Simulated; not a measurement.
# O8NiW2Li2, LDA +U: a self-consistent calculation at fixed positions

Program: an electronic-structure code (development build), plane waves with its own PAW datasets. The cell is a known structure type with other elements put in, at an estimated volume. It was generated, and needn't be a real material.

## Input

Lengths are in Å, energies in eV and positions fractional. Keys for the starting density, mixing and convergence are left out.

```yaml
crystal:
  lattice:
    - [4.94556242, 0.0, 0.0]
    - [2.43659723, 5.11239428, 0.0]
    - [-0.15060398, 2.23308929, 5.47088639]
  atoms:
    - { symbol: O, position: [0.033, 0.2413, 0.9237] }
    - { symbol: O, position: [0.967, 0.7587, 0.0763] }
    - { symbol: Ni, position: [0.5, 0.0, 0.0], spin: 2.0 }
    - { symbol: W, position: [0.7374, 0.5335, 0.6644], spin: 1.0 }
    - { symbol: W, position: [0.2626, 0.4665, 0.3356], spin: 1.0 }
    - { symbol: O, position: [0.5492, 0.2783, 0.6668] }
    - { symbol: O, position: [0.4508, 0.7217, 0.3332] }
    - { symbol: O, position: [0.9554, 0.726, 0.5409] }
    - { symbol: O, position: [0.0446, 0.274, 0.4591] }
    - { symbol: O, position: [0.4868, 0.7506, 0.8065] }
    - { symbol: O, position: [0.5132, 0.2494, 0.1935] }
    - { symbol: Li, position: [0.977, 0.074, 0.257] }
    - { symbol: Li, position: [0.023, 0.926, 0.743] }
kpoints:
  mp_grid: { grid: [4, 4, 4], shift: [0.0, 0.0, 0.0] }
magnetization:
  spin_polarized: true
scf:
  occupations: { method: tetrahedron }
  lower_state_search: "off"
hamiltonian:
  pseudopotentials: { kind: paw }
  xc: lda
  hubbard:
    projectors: all-electron-ortho-atomic
    sites: [{ species: Ni, l: d, u_eff: 3.78 }]
basis:
  ecutwfc: 420
```

## Result

- Free energy: -30883.3301 eV per cell, -2375.6408 eV per atom (its zero depends on the PAW datasets)
- Valence electrons: 100
- k-points at the start of the run: 36
- Spin: collinear
- Total spin moment of the cell: about 2.0 μB

Electrons near each atom are the smooth valence density's integral over a sphere (radii in Å: O 0.95, Ni 1.38, W 1.40, Li 1.40). The spheres may overlap, only waves up to 11 Å⁻¹ are summed, and the values aren't ionic charges. The spin moments are the program's own, from other spheres that don't overlap.

| Atom | Electrons | Spin moment, μB |
|---|---|---|
| O 1 | 5.73 | 0.04 |
| O 2 | 5.73 | 0.04 |
| Ni 3 | 17.38 | 1.63 |
| W 4 | 13.58 | 0.01 |
| W 5 | 13.58 | 0.01 |
| O 6 | 5.72 | 0.05 |
| O 7 | 5.72 | 0.05 |
| O 8 | 5.74 | 0.01 |
| O 9 | 5.74 | 0.01 |
| O 10 | 5.73 | 0.03 |
| O 11 | 5.73 | 0.03 |
| Li 12 | 3.40 | 0.00 |
| Li 13 | 3.40 | 0.00 |

Eigenvalues of the Hubbard occupation matrices (spin up; spin down):

- Ni 3 3d: 0.99 0.99 1.00 1.00 1.00; 0.16 0.19 0.99 0.99 0.99

Long-wave Fourier components of the smooth valence density, as the integral over the cell of the density times exp(-iG·r), in electrons:

| h k l | d, Å | Re | Im |
|---|---|---|---|
| 0 0 1 | 5.471 | 2.18 | 0.00 |
| 0 1 0 | 4.733 | -3.05 | 0.00 |
| 0 1 1 | 4.524 | 24.0 | 0.00 |
| 1 1 0 | 4.387 | -13.9 | 0.00 |
| 1 0 0 | 4.377 | -12.5 | 0.00 |
| 1 0 -1 | 3.802 | 2.67 | 0.00 |
| 1 1 1 | 3.712 | 4.39 | 0.00 |
| 1 1 -1 | 3.192 | -27.6 | 0.00 |
| 1 0 1 | 3.131 | -26.2 | 0.00 |
| 0 1 -1 | 3.054 | 26.2 | 0.00 |
| 0 1 2 | 2.888 | 17.2 | 0.00 |
| 1 -1 -1 | 2.779 | -24.3 | 0.00 |
| 1 2 1 | 2.748 | -24.4 | 0.00 |
| 0 0 2 | 2.735 | 4.72 | 0.00 |

This state isn't known to be the ground state.
